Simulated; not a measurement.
# CsSbF6, LDA: a self-consistent calculation at fixed positions

Program: an electronic-structure code (development build), plane waves with its own PAW datasets. The cell is strained, with displaced atoms. It was generated, and needn't be a real material.

## Input

Lengths are in Å, energies in eV and positions fractional. Keys for the starting density, mixing and convergence are left out.

```yaml
crystal:
  lattice:
    - [3.975833, 2.324285, 2.683789]
    - [-4.124539, 2.378154, 2.852572]
    - [-0.027701, -4.560527, 2.650593]
  atoms:
    - { symbol: Cs, position: [0.515324, 0.517423, 0.50684] }
    - { symbol: Sb, position: [0.012226, 0.019565, 0.990721] }
    - { symbol: F, position: [0.175202, 0.285924, 0.912089] }
    - { symbol: F, position: [0.917575, 0.205921, 0.323775] }
    - { symbol: F, position: [0.294445, 0.901433, 0.200384] }
    - { symbol: F, position: [0.780832, 0.73447, 0.107882] }
    - { symbol: F, position: [0.076362, 0.801085, 0.724075] }
    - { symbol: F, position: [0.733312, 0.097105, 0.82764] }
kpoints:
  mp_grid: { grid: [4, 4, 4], shift: [0.0, 0.5, 0.0] }
magnetization:
  spin_polarized: false
scf:
  occupations: { method: fermi_dirac, width: 0.0599 }
  lower_state_search: "off"
hamiltonian:
  pseudopotentials: { kind: paw }
  xc: lda
basis:
  ecutwfc: 420
```

## Result

- Free energy: -16605.3093 eV per cell, -2075.6637 eV per atom (its zero depends on the PAW datasets)
- Energy extrapolated to zero smearing: -16605.3093 eV per cell
- Valence electrons: 66
- k-points at the start of the run: 32
- Spin: not polarised

Electrons near each atom are the smooth valence density's integral over a sphere (radii in Å: Cs 1.40, Sb 1.40, F 0.96). The spheres may overlap, only waves up to 11 Å⁻¹ are summed, and the values aren't ionic charges.

| Atom | Electrons |
|---|---|
| Cs 1 | 6.66 |
| Sb 2 | 14.71 |
| F 3 | 6.80 |
| F 4 | 6.63 |
| F 5 | 6.66 |
| F 6 | 6.64 |
| F 7 | 6.73 |
| F 8 | 6.82 |

Long-wave Fourier components of the smooth valence density, as its integral over the cell times exp(-iG·r), in electrons:

| h k l | d, Å | Re | Im |
|---|---|---|---|
| 0 1 0 | 5.475 | 18.2 | -0.61 |
| 1 0 0 | 5.245 | 19.0 | 0.79 |
| 0 0 1 | 5.191 | 17.4 | 0.27 |
| 1 -1 0 | 4.047 | 14.5 | 3.44 |
| 0 1 -1 | 4.024 | 13.7 | -0.99 |
| 1 0 -1 | 3.982 | 12.9 | -3.71 |
| 1 1 0 | 3.572 | 15.2 | -4.06 |
| 0 1 1 | 3.554 | 17.1 | -0.65 |
| 1 0 1 | 3.454 | 13.7 | 1.71 |
| 1 1 -1 | 3.221 | 11.5 | -2.40 |
| 1 -1 -1 | 3.219 | 10.8 | 0.70 |
| 1 -1 1 | 3.165 | 11.5 | 2.37 |
| 0 2 0 | 2.737 | -4.60 | -0.83 |
| 1 1 1 | 2.726 | -17.6 | 1.98 |

This state isn't known to be the ground state.
